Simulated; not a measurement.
# N6FeC6Ag3, r2SCAN: a self-consistent calculation at fixed positions

Program: an electronic-structure code (development build), plane waves with its own PAW datasets. The cell matches entry 4124085 of the Crystallography Open Database, at 0.982 times its volume per atom.

## Input

Lengths are in Å, energies in eV and positions fractional. Keys for the starting density, mixing and convergence are left out.

```yaml
crystal:
  lattice:
    - [6.675705, 0.0, 0.0]
    - [-3.337852, 5.781334, 0.0]
    - [0.0, 0.0, 7.473148]
  atoms:
    - { symbol: "N", position: [0.34271, 0.0, 0.26911] }
    - { symbol: "N", position: [0.0, 0.34271, 0.26911] }
    - { symbol: "N", position: [0.65729, 0.65729, 0.26911] }
    - { symbol: "N", position: [0.0, 0.65729, 0.73089] }
    - { symbol: "N", position: [0.65729, 0.0, 0.73089] }
    - { symbol: "N", position: [0.34271, 0.34271, 0.73089] }
    - { symbol: Fe, position: [0.0, 0.0, 0.0] }
    - { symbol: C, position: [0.22468, 0.0, 0.15765] }
    - { symbol: C, position: [0.0, 0.22468, 0.15765] }
    - { symbol: C, position: [0.77532, 0.77532, 0.15765] }
    - { symbol: C, position: [0.0, 0.77532, 0.84235] }
    - { symbol: C, position: [0.77532, 0.0, 0.84235] }
    - { symbol: C, position: [0.22468, 0.22468, 0.84235] }
    - { symbol: Ag, position: [0.5, 0.0, 0.5] }
    - { symbol: Ag, position: [0.0, 0.5, 0.5] }
    - { symbol: Ag, position: [0.5, 0.5, 0.5] }
kpoints:
  mp_grid: { grid: [3, 3, 3], shift: [0.0, 0.0, 0.5] }
magnetization:
  spin_polarized: false
scf:
  occupations: { method: fermi_dirac }
  lower_state_search: "off"
hamiltonian:
  pseudopotentials: { kind: paw }
  xc: r2scan
basis:
  ecutwfc: 500
```

## Result

- Free energy: -31109.6794 eV per cell, -1944.3550 eV per atom (its zero depends on the PAW datasets)
- Energy extrapolated to zero smearing: -31109.5462 eV per cell
- Valence electrons: 127
- k-points at the start of the run: 7
- Spin: not polarised

Electrons near each atom are the smooth valence density's integral over a sphere (radii in Å: N 1.02, Fe 1.40, C 1.06, Ag 1.40). The spheres may overlap, only waves up to 11 Å⁻¹ are summed, and the values aren't ionic charges.

| Atom | Electrons |
|---|---|
| N 1 | 5.43 |
| N 2 | 5.43 |
| N 3 | 5.43 |
| N 4 | 5.43 |
| N 5 | 5.43 |
| N 6 | 5.43 |
| Fe 7 | 17.33 |
| C 8 | 4.69 |
| C 9 | 4.69 |
| C 10 | 4.69 |
| C 11 | 4.69 |
| C 12 | 4.69 |
| C 13 | 4.69 |
| Ag 14 | 18.16 |
| Ag 15 | 18.16 |
| Ag 16 | 18.16 |

Long-wave Fourier components of the smooth valence density, as its integral over the cell times exp(-iG·r), in electrons:

| h k l | d, Å | Re | Im |
|---|---|---|---|
| 0 0 1 | 7.473 | -29.1 | 0.00 |
| 0 1 0 | 5.781 | 5.66 | 0.00 |
| 1 -1 0 | 5.781 | 5.66 | 0.00 |
| 1 0 0 | 5.781 | 5.66 | 0.00 |
| 0 1 1 | 4.573 | 33.8 | 0.00 |
| 0 1 -1 | 4.573 | 33.8 | 0.00 |
| 1 -1 1 | 4.573 | 33.8 | 0.00 |
| 1 -1 -1 | 4.573 | 33.8 | 0.00 |
| 1 0 1 | 4.573 | 33.8 | 0.00 |
| 1 0 -1 | 4.573 | 33.8 | 0.00 |
| 0 0 2 | 3.737 | 26.6 | 0.00 |
| 1 -2 0 | 3.338 | -15.3 | 0.00 |
| 1 1 0 | 3.338 | -15.3 | 0.00 |
| 2 -1 0 | 3.338 | -15.3 | 0.00 |

This state isn't known to be the ground state.
